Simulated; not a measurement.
# K2Br2F8, a composed functional: a self-consistent calculation at fixed positions

Program: an electronic-structure code (development build), plane waves with its own PAW datasets. The cell is disordered. It was generated, and needn't be a real material.

## Input

Lengths are in Å, energies in eV and positions fractional. Keys for the starting density, mixing and convergence are left out.

```yaml
crystal:
  lattice:
    - [6.17612, -0.787135, 0.573479]
    - [0.031529, 6.183782, 0.079935]
    - [0.327398, -0.848935, 6.050197]
  atoms:
    - { symbol: K, position: [0.044656, 0.580321, 0.55061] }
    - { symbol: K, position: [0.530774, 0.34194, 0.977069] }
    - { symbol: Br, position: [0.555942, 0.814722, 0.712691] }
    - { symbol: Br, position: [0.775122, 0.884721, 0.272386] }
    - { symbol: F, position: [0.292342, 0.201038, 0.584348] }
    - { symbol: F, position: [0.087838, 0.109608, 0.11302] }
    - { symbol: F, position: [0.242827, 0.692777, 0.968152] }
    - { symbol: F, position: [0.95267, 0.576842, 0.083658] }
    - { symbol: F, position: [0.200259, 0.996983, 0.808908] }
    - { symbol: F, position: [0.700528, 0.252215, 0.385703] }
    - { symbol: F, position: [0.45105, 0.887602, 0.115409] }
    - { symbol: F, position: [0.503585, 0.471523, 0.487466] }
kpoints:
  mp_grid: { grid: [3, 3, 3], shift: [0.0, 0.0, 0.0] }
magnetization:
  spin_polarized: false
scf:
  occupations: { method: methfessel_paxton, width: 0.0753 }
  lower_state_search: "off"
hamiltonian:
  pseudopotentials: { kind: paw }
  xc: { exchange: r2scan, correlation: pbe }
basis:
  ecutwfc: 500
```

## Result

- Free energy: -15131.9667 eV per cell, -1260.9972 eV per atom (its zero depends on the PAW datasets)
- Energy extrapolated to zero smearing: -15131.9682 eV per cell
- Valence electrons: 88
- k-points at the start of the run: 14
- Spin: not polarised

Electrons near each atom are the smooth valence density's integral over a sphere (radii in Å: K 1.40, Br 1.40, F 0.96). The spheres may overlap, only waves up to 11 Å⁻¹ are summed, and the values aren't ionic charges.

| Atom | Electrons |
|---|---|
| K 1 | 7.79 |
| K 2 | 7.78 |
| Br 3 | 5.76 |
| Br 4 | 5.60 |
| F 5 | 6.46 |
| F 6 | 6.50 |
| F 7 | 6.50 |
| F 8 | 6.55 |
| F 9 | 6.46 |
| F 10 | 6.52 |
| F 11 | 6.53 |
| F 12 | 6.53 |

Long-wave Fourier components of the smooth valence density, as its integral over the cell times exp(-iG·r), in electrons:

| h k l | d, Å | Re | Im |
|---|---|---|---|
| 1 0 0 | 6.139 | -6.85 | -9.83 |
| 0 1 0 | 6.104 | -0.33 | 1.24 |
| 0 0 1 | 6.003 | 5.53 | -2.79 |
| 1 0 1 | 4.650 | 18.1 | -11.8 |
| 1 -1 0 | 4.566 | -3.41 | -12.1 |
| 0 1 -1 | 4.533 | 10.4 | 10.0 |
| 1 1 0 | 4.124 | 0.87 | -1.44 |
| 0 1 1 | 4.065 | 5.66 | 9.16 |
| 1 -1 1 | 4.025 | -1.68 | 1.92 |
| 1 0 -1 | 4.005 | -10.2 | -4.59 |
| 1 1 1 | 3.441 | 6.42 | -9.92 |
| 1 1 -1 | 3.358 | 0.91 | -6.37 |
| 1 -1 -1 | 3.339 | -11.4 | -5.23 |
| 2 0 0 | 3.070 | 6.66 | -8.66 |

This state isn't known to be the ground state.
